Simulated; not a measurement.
# SnLuAu, PBE: a self-consistent calculation at fixed positions

Program: an electronic-structure code (development build), plane waves with its own PAW datasets. The cell is strained, with displaced atoms. It was generated, and needn't be a real material.

## Input

Lengths are in Å, energies in eV and positions fractional. Keys for the starting density, mixing and convergence are left out.

```yaml
crystal:
  lattice:
    - [0.055866, 3.154126, 3.239775]
    - [3.320052, 0.040755, 3.254886]
    - [3.400104, 3.249288, -0.039297]
  atoms:
    - { symbol: Sn, position: [0.966483, 0.987464, 0.024131] }
    - { symbol: Lu, position: [0.455802, 0.512634, 0.496156] }
    - { symbol: Au, position: [0.301303, 0.251684, 0.252407] }
kpoints:
  mp_grid: { grid: [5, 5, 5], shift: [0.5, 0.5, 0.0] }
magnetization:
  spin_polarized: false
scf:
  occupations: { method: fermi_dirac }
  lower_state_search: "off"
hamiltonian:
  pseudopotentials: { kind: paw }
  xc: pbe
basis:
  ecutwfc: 420
```

## Result

- Free energy: -33907.3195 eV per cell, -11302.4398 eV per atom (its zero depends on the PAW datasets)
- Energy extrapolated to zero smearing: -33907.3144 eV per cell
- Valence electrons: 58
- k-points at the start of the run: 63
- Spin: not polarised

Electrons near each atom are the smooth valence density's integral over a sphere (radii in Å: Sn 1.40, Lu 1.40, Au 1.40). The spheres may overlap, only waves up to 11 Å⁻¹ are summed, and the values aren't ionic charges.

| Atom | Electrons |
|---|---|
| Sn 1 | 12.47 |
| Lu 2 | 23.01 |
| Au 3 | 18.21 |

Long-wave Fourier components of the smooth valence density, as the integral over the cell of the density times exp(-iG·r), in electrons:

| h k l | d, Å | Re | Im |
|---|---|---|---|
| 0 0 1 | 3.845 | -9.92 | -16.0 |
| 1 1 1 | 3.783 | -4.41 | 10.1 |
| 0 1 0 | 3.722 | -9.63 | -11.5 |
| 1 0 0 | 3.697 | -13.4 | -16.3 |
| 0 1 1 | 3.330 | 14.3 | -1.31 |
| 1 1 0 | 3.267 | 14.2 | 10.1 |
| 1 0 1 | 3.179 | 13.9 | 9.86 |
| 1 1 2 | 2.349 | 28.7 | 0.26 |
| 1 0 -1 | 2.340 | 28.4 | 3.19 |
| 1 2 1 | 2.324 | 28.5 | 0.30 |
| 0 1 -1 | 2.297 | 28.8 | -0.01 |
| 2 1 1 | 2.260 | 24.6 | 3.54 |
| 1 -1 0 | 2.253 | 27.1 | 3.11 |
| 0 1 2 | 2.027 | -7.32 | 6.26 |

This state isn't known to be the ground state.
